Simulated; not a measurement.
# Fe4O4Cl4, PBE +U: a self-consistent calculation at fixed positions

Program: an electronic-structure code (development build), plane waves with its own PAW datasets. The cell matches entry 1010309 of the Crystallography Open Database, at 0.991 times its volume per atom.

## Input

Lengths are in Å, energies in eV and positions fractional. Keys for the starting density, mixing and convergence are left out.

```yaml
crystal:
  lattice:
    - [3.73835733, 7.92531754, 0.0]
    - [0.0, 7.92531754, 3.28975445]
    - [3.73835733, 0.0, 3.28975445]
  atoms:
    - { symbol: Fe, position: [0.2985, 0.7985, 0.7015], spin: 4.0 }
    - { symbol: Fe, position: [0.7985, 0.2985, 0.2015], spin: -4.0 }
    - { symbol: Fe, position: [0.2015, 0.7015, 0.2985], spin: 4.0 }
    - { symbol: Fe, position: [0.7015, 0.2015, 0.7985], spin: -4.0 }
    - { symbol: O, position: [0.4585, 0.4585, 0.5415], spin: 0.0 }
    - { symbol: O, position: [0.9585, 0.9585, 0.0415], spin: 0.0 }
    - { symbol: O, position: [0.0415, 0.0415, 0.4585], spin: 0.0 }
    - { symbol: O, position: [0.5415, 0.5415, 0.9585], spin: 0.0 }
    - { symbol: Cl, position: [0.1525, 0.1525, 0.8475], spin: 0.0 }
    - { symbol: Cl, position: [0.6525, 0.6525, 0.3475], spin: 0.0 }
    - { symbol: Cl, position: [0.3475, 0.3475, 0.1525], spin: 0.0 }
    - { symbol: Cl, position: [0.8475, 0.8475, 0.6525], spin: 0.0 }
kpoints:
  mp_grid: { grid: [4, 4, 4], shift: [0.5, 0.5, 0.0] }
magnetization:
  spin_polarized: true
scf:
  occupations: { method: fermi_dirac, width: 0.1167 }
hamiltonian:
  pseudopotentials: { kind: paw }
  xc: pbe
  hubbard:
    projectors: all-electron-ortho-atomic
    sites:
      - { species: Fe, l: d, u_eff: 5.73 }
      - { species: O, l: p, u_eff: 5.32 }
basis:
  ecutwfc: 420
```

## Result

- Free energy: -24494.1524 eV per cell, -2041.1794 eV per atom (its zero depends on the PAW datasets)
- Energy extrapolated to zero smearing: -24494.1523 eV per cell
- Valence electrons: 116
- k-points at the start of the run: 22
- Spin: collinear
- Total spin moment of the cell: about 0.0 μB

Electrons near each atom are the smooth valence density's integral over a sphere (radii in Å: Fe 1.40, O 0.95, Cl 1.28). The spheres may overlap, only waves up to 11 Å⁻¹ are summed, and the values aren't ionic charges. The spin moments are the program's own, from other spheres that don't overlap.

| Atom | Electrons | Spin moment, μB |
|---|---|---|
| Fe 1 | 15.83 | 3.84 |
| Fe 2 | 15.83 | -3.84 |
| Fe 3 | 15.83 | 3.84 |
| Fe 4 | 15.83 | -3.84 |
| O 5 | 5.86 | 0.00 |
| O 6 | 5.86 | 0.00 |
| O 7 | 5.86 | 0.00 |
| O 8 | 5.86 | 0.00 |
| Cl 9 | 6.27 | 0.00 |
| Cl 10 | 6.27 | 0.00 |
| Cl 11 | 6.27 | 0.00 |
| Cl 12 | 6.27 | 0.00 |

Long-wave Fourier components of the smooth valence density, as its integral over the cell times exp(-iG·r), in electrons:

| h k l | d, Å | Re | Im |
|---|---|---|---|
| 1 1 0 | 7.925 | 60.3 | 0.00 |
| 2 2 0 | 3.963 | 13.0 | 0.00 |
| 0 1 -1 | 3.381 | 0.00 | -32.4 |
| 2 1 1 | 3.381 | 0.00 | -32.4 |
| 1 0 -1 | 3.038 | 0.00 | 21.2 |
| 1 2 1 | 3.038 | 0.00 | 21.2 |
| 1 2 -1 | 2.719 | 0.00 | -17.3 |
| 3 2 1 | 2.719 | 0.00 | -17.3 |
| 3 3 0 | 2.642 | -0.78 | 0.00 |
| 2 1 -1 | 2.531 | 0.00 | 58.1 |
| 2 3 1 | 2.531 | 0.00 | 58.1 |
| 1 1 2 | 2.470 | -13.6 | 0.00 |
| 1 -1 0 | 2.470 | -13.6 | 0.00 |
| 2 0 0 | 2.358 | -21.1 | 0.00 |

This state isn't known to be the ground state.
